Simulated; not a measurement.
# HoGa3, PBE +U: a self-consistent calculation at fixed positions

Program: an electronic-structure code (development build), plane waves with its own PAW datasets. The cell is strained, with displaced atoms. It was generated, and needn't be a real material.

## Input

Lengths are in Å, energies in eV and positions fractional. Keys for the starting density, mixing and convergence are left out.

```yaml
crystal:
  lattice:
    - [4.332126, -0.081036, -0.013555]
    - [-0.081036, 4.417795, -0.025018]
    - [-0.013555, -0.025018, 4.157489]
  atoms:
    - { symbol: Ho, position: [0.995986, 0.918975, 0.004809] }
    - { symbol: Ga, position: [0.006317, 0.465297, 0.512645] }
    - { symbol: Ga, position: [0.476555, 0.995928, 0.528309] }
    - { symbol: Ga, position: [0.498834, 0.521808, 0.982283] }
kpoints:
  mp_grid: { grid: [4, 4, 4], shift: [0.0, 0.0, 0.5] }
magnetization:
  spin_polarized: true
scf:
  occupations: { method: fermi_dirac }
hamiltonian:
  pseudopotentials: { kind: paw }
  xc: pbe
  hubbard:
    projectors: all-electron-ortho-atomic
    sites: [{ species: Ho, l: f, u_eff: 3.01 }]
basis:
  ecutwfc: 420
```

## Result

- Free energy: -22669.4422 eV per cell, -5667.3606 eV per atom (its zero depends on the PAW datasets)
- Energy extrapolated to zero smearing: -22669.4019 eV per cell
- Valence electrons: 60
- k-points at the start of the run: 32
- Spin: collinear
- Total spin moment of the cell: about 3.8 μB

Electrons near each atom are the smooth valence density's integral over a sphere (radii in Å: Ho 1.40, Ga 1.40). The spheres may overlap, only waves up to 11 Å⁻¹ are summed, and the values aren't ionic charges. The spin moments are the program's own, from other spheres that don't overlap.

| Atom | Electrons | Spin moment, μB |
|---|---|---|
| Ho 1 | 18.95 | 3.83 |
| Ga 2 | 11.96 | -0.01 |
| Ga 3 | 11.97 | -0.01 |
| Ga 4 | 11.99 | -0.01 |

Eigenvalues of the Hubbard occupation matrices (spin up; spin down):

- Ho 1 4f: 1.00 1.00 1.00 1.00 1.00 1.00 1.00; 0.01 0.01 0.01 0.18 0.99 1.00 1.00

Long-wave Fourier components of the smooth valence density, as its integral over the cell times exp(-iG·r), in electrons:

| h k l | d, Å | Re | Im |
|---|---|---|---|
| 0 1 0 | 4.415 | 4.10 | 7.57 |
| 1 0 0 | 4.330 | 5.92 | -1.65 |
| 0 0 1 | 4.157 | 5.78 | 3.38 |
| 1 -1 0 | 3.150 | 3.21 | -3.89 |
| 0 1 -1 | 3.045 | 2.52 | 10.0 |
| 1 1 0 | 3.036 | 2.65 | 2.50 |
| 0 1 1 | 3.009 | 2.81 | 9.09 |
| 1 0 -1 | 3.009 | 3.88 | 4.22 |
| 1 0 1 | 2.989 | 4.42 | -0.33 |
| 1 -1 1 | 2.515 | 33.9 | -6.83 |
| 1 -1 -1 | 2.506 | 34.3 | -3.86 |
| 1 1 -1 | 2.467 | 32.8 | 9.02 |
| 1 1 1 | 2.437 | 33.8 | 6.06 |
| 0 2 0 | 2.208 | 26.8 | 10.3 |

This state isn't known to be the ground state. An open f shell has many self-consistent states, and a run often ends in a higher one.
